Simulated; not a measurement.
# Ca2Al2F10, PBE: a self-consistent calculation at fixed positions

Program: an electronic-structure code (development build), plane waves with its own PAW datasets. The cell is strained, with displaced atoms. It was generated, and needn't be a real material.

## Input

Lengths are in Å, energies in eV and positions fractional. Keys for the starting density, mixing and convergence are left out.

```yaml
crystal:
  lattice:
    - [4.197204, 3.078954, 0.051047]
    - [4.140325, -3.000511, 0.012119]
    - [2.928496, -0.013025, -6.546611]
  atoms:
    - { symbol: Ca, position: [0.525081, 0.471872, 0.758303] }
    - { symbol: Ca, position: [0.445312, 0.55698, 0.265188] }
    - { symbol: Al, position: [0.980606, 0.999762, 0.011639] }
    - { symbol: Al, position: [0.965892, 0.014687, 0.494698] }
    - { symbol: F, position: [0.964726, 0.039599, 0.770634] }
    - { symbol: F, position: [0.073338, 0.904139, 0.269133] }
    - { symbol: F, position: [0.718024, 0.281385, 0.042672] }
    - { symbol: F, position: [0.675331, 0.277136, 0.466283] }
    - { symbol: F, position: [0.248351, 0.702695, 0.974815] }
    - { symbol: F, position: [0.306205, 0.737533, 0.500376] }
    - { symbol: F, position: [0.73563, 0.806143, 0.108657] }
    - { symbol: F, position: [0.161528, 0.258262, 0.386691] }
    - { symbol: F, position: [0.242953, 0.1996, 0.891323] }
    - { symbol: F, position: [0.809161, 0.788334, 0.62005] }
kpoints:
  mp_grid: { grid: [4, 4, 3], shift: [0.5, 0.5, 0.5] }
magnetization:
  spin_polarized: false
scf:
  occupations: { method: fermi_dirac }
  lower_state_search: "off"
hamiltonian:
  pseudopotentials: { kind: paw }
  xc: pbe
basis:
  ecutwfc: 420
```

## Result

- Free energy: -12813.1882 eV per cell, -915.2277 eV per atom (its zero depends on the PAW datasets)
- Energy extrapolated to zero smearing: -12813.1882 eV per cell
- Valence electrons: 96
- k-points at the start of the run: 24
- Spin: not polarised

Electrons near each atom are the smooth valence density's integral over a sphere (radii in Å: Ca 1.40, Al 1.40, F 0.96). The spheres may overlap, only waves up to 11 Å⁻¹ are summed, and the values aren't ionic charges.

| Atom | Electrons |
|---|---|
| Ca 1 | 8.62 |
| Ca 2 | 9.02 |
| Al 3 | 6.04 |
| Al 4 | 6.70 |
| F 5 | 6.84 |
| F 6 | 6.86 |
| F 7 | 6.84 |
| F 8 | 6.85 |
| F 9 | 6.83 |
| F 10 | 6.83 |
| F 11 | 6.84 |
| F 12 | 6.83 |
| F 13 | 6.80 |
| F 14 | 6.90 |

Long-wave Fourier components of the smooth valence density, as its integral over the cell times exp(-iG·r), in electrons:

| h k l | d, Å | Re | Im |
|---|---|---|---|
| 0 0 1 | 6.568 | 0.01 | -2.12 |
| 1 0 0 | 4.808 | -0.72 | -2.37 |
| 0 1 0 | 4.705 | 0.47 | 2.92 |
| 1 0 1 | 4.426 | -3.61 | 1.63 |
| 0 1 1 | 4.397 | 5.50 | 1.08 |
| 1 1 1 | 4.090 | -2.66 | -0.90 |
| 1 1 0 | 3.818 | 28.6 | 2.95 |
| 1 0 -1 | 3.496 | 2.81 | -0.35 |
| 0 1 -1 | 3.430 | -2.41 | -2.61 |
| 0 0 2 | 3.284 | 3.14 | 5.77 |
| 1 1 2 | 3.206 | 3.76 | 6.27 |
| 0 1 2 | 3.092 | 17.8 | -3.62 |
| 1 0 2 | 3.083 | 21.1 | 2.89 |
| 1 -1 0 | 3.039 | 18.8 | 1.51 |

This state isn't known to be the ground state.
